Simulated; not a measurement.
# Ni2Mn6N2, PBE: a self-consistent calculation at fixed positions

Program: an electronic-structure code (development build), plane waves with its own PAW datasets. The cell is strained, with displaced atoms. It was generated, and needn't be a real material.

## Input

Lengths are in Å, energies in eV and positions fractional. Keys for the starting density, mixing and convergence are left out.

```yaml
crystal:
  lattice:
    - [7.939074, -0.002241, -0.147472]
    - [-0.001121, 4.066631, 0.050612]
    - [-0.073736, 0.050612, 3.996938]
  atoms:
    - { symbol: Ni, position: [0.001727, 0.992729, 0.012891] }
    - { symbol: Ni, position: [0.492422, 0.999672, 0.994845] }
    - { symbol: Mn, position: [0.014764, 0.48487, 0.534433] }
    - { symbol: Mn, position: [0.500952, 0.471505, 0.526194] }
    - { symbol: Mn, position: [0.24352, 0.976289, 0.474534] }
    - { symbol: Mn, position: [0.745672, 0.019112, 0.516484] }
    - { symbol: Mn, position: [0.257718, 0.478099, 0.997634] }
    - { symbol: Mn, position: [0.747448, 0.495122, 0.003251] }
    - { symbol: "N", position: [0.242207, 0.507455, 0.495041] }
    - { symbol: "N", position: [0.740871, 0.497295, 0.533504] }
kpoints:
  mp_grid: { grid: [3, 5, 5], shift: [0.0, 0.0, 0.5] }
magnetization:
  spin_polarized: false
scf:
  occupations: { method: fermi_dirac }
  lower_state_search: "off"
hamiltonian:
  pseudopotentials: { kind: paw }
  xc: pbe
basis:
  ecutwfc: 420
```

## Result

- Free energy: -35837.2713 eV per cell, -3583.7271 eV per atom (its zero depends on the PAW datasets)
- Energy extrapolated to zero smearing: -35836.9309 eV per cell
- Valence electrons: 136
- k-points at the start of the run: 38
- Spin: not polarised

Electrons near each atom are the smooth valence density's integral over a sphere (radii in Å: Ni 1.38, Mn 1.40, N 1.02). The spheres may overlap, only waves up to 11 Å⁻¹ are summed, and the values aren't ionic charges.

| Atom | Electrons |
|---|---|
| Ni 1 | 17.28 |
| Ni 2 | 17.30 |
| Mn 3 | 14.75 |
| Mn 4 | 14.72 |
| Mn 5 | 14.64 |
| Mn 6 | 14.53 |
| Mn 7 | 14.64 |
| Mn 8 | 14.64 |
| N 9 | 5.10 |
| N 10 | 5.03 |

Long-wave Fourier components of the smooth valence density, as the integral over the cell of the density times exp(-iG·r), in electrons:

| h k l | d, Å | Re | Im |
|---|---|---|---|
| 1 0 0 | 7.935 | -0.80 | -2.21 |
| 0 1 0 | 4.066 | -1.29 | -4.17 |
| 0 0 1 | 3.994 | -0.66 | 3.80 |
| 2 0 0 | 3.967 | -1.44 | -2.96 |
| 1 0 -1 | 3.622 | 2.57 | 1.38 |
| 1 1 0 | 3.619 | 2.90 | 1.89 |
| 1 -1 0 | 3.618 | -1.21 | -1.75 |
| 1 0 1 | 3.516 | -3.99 | -1.13 |
| 0 1 1 | 2.886 | 13.5 | -4.29 |
| 2 0 -1 | 2.868 | 12.5 | 2.47 |
| 2 1 0 | 2.840 | 13.0 | 0.86 |
| 2 -1 0 | 2.839 | 13.0 | 2.47 |
| 0 1 -1 | 2.814 | 11.4 | 6.72 |
| 2 0 1 | 2.764 | 13.0 | 8.63 |

This state isn't known to be the ground state. Spin polarisation was switched off, and a magnetic state may lie much lower.
